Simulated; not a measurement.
# Be2Os2, r2SCAN: a self-consistent calculation at fixed positions

Program: an electronic-structure code (development build), plane waves with its own PAW datasets. The cell is a known structure type with other elements put in, at an estimated volume. It was generated, and needn't be a real material.

## Input

Lengths are in Å, energies in eV and positions fractional. Keys for the starting density, mixing and convergence are left out.

```yaml
crystal:
  lattice:
    - [1.511398, 2.617815, 0.0]
    - [-1.511398, 2.617815, 0.0]
    - [0.0, 0.0, 4.906197]
  atoms:
    - { symbol: Be, position: [0.33333, 0.33334, 0.0] }
    - { symbol: Be, position: [0.66666, 0.66667, 0.5] }
    - { symbol: Os, position: [0.33333, 0.33334, 0.3782] }
    - { symbol: Os, position: [0.66666, 0.66667, 0.8782] }
kpoints:
  mp_grid: { grid: [7, 7, 4], shift: [0.0, 0.0, 0.0] }
magnetization:
  spin_polarized: false
scf:
  occupations: { method: methfessel_paxton, width: 0.2994 }
  lower_state_search: "off"
hamiltonian:
  pseudopotentials: { kind: paw }
  xc: r2scan
basis:
  ecutwfc: 500
```

## Result

- Free energy: -22969.8901 eV per cell, -5742.4725 eV per atom (its zero depends on the PAW datasets)
- Energy extrapolated to zero smearing: -22969.8902 eV per cell
- Valence electrons: 36
- k-points at the start of the run: 24
- Spin: not polarised

Electrons near each atom are the smooth valence density's integral over a sphere (radii in Å: Be 1.31, Os 1.40). The spheres may overlap, only waves up to 11 Å⁻¹ are summed, and the values aren't ionic charges.

| Atom | Electrons |
|---|---|
| Be 1 | 6.34 |
| Be 2 | 6.34 |
| Os 3 | 15.75 |
| Os 4 | 15.75 |

Long-wave Fourier components of the smooth valence density, as its integral over the cell times exp(-iG·r), in electrons:

| h k l | d, Å | Re | Im |
|---|---|---|---|
| 1 1 0 | 2.618 | -8.42 | 0.00 |
| 0 1 0 | 2.618 | -8.42 | 0.00 |
| 1 0 0 | 2.618 | -8.42 | 0.00 |
| 0 0 2 | 2.453 | 1.55 | 14.4 |
| 1 1 1 | 2.310 | 7.92 | -7.59 |
| 1 1 -1 | 2.310 | -7.92 | -7.59 |
| 0 1 1 | 2.310 | -7.92 | 7.59 |
| 0 1 -1 | 2.310 | 7.92 | 7.59 |
| 1 0 1 | 2.310 | -7.92 | 7.59 |
| 1 0 -1 | 2.310 | 7.92 | 7.59 |
| 1 1 2 | 1.790 | -0.22 | -4.12 |
| 1 1 -2 | 1.790 | -0.22 | 4.12 |
| 0 1 2 | 1.790 | -0.22 | -4.12 |
| 0 1 -2 | 1.790 | -0.22 | 4.12 |

This state isn't known to be the ground state.
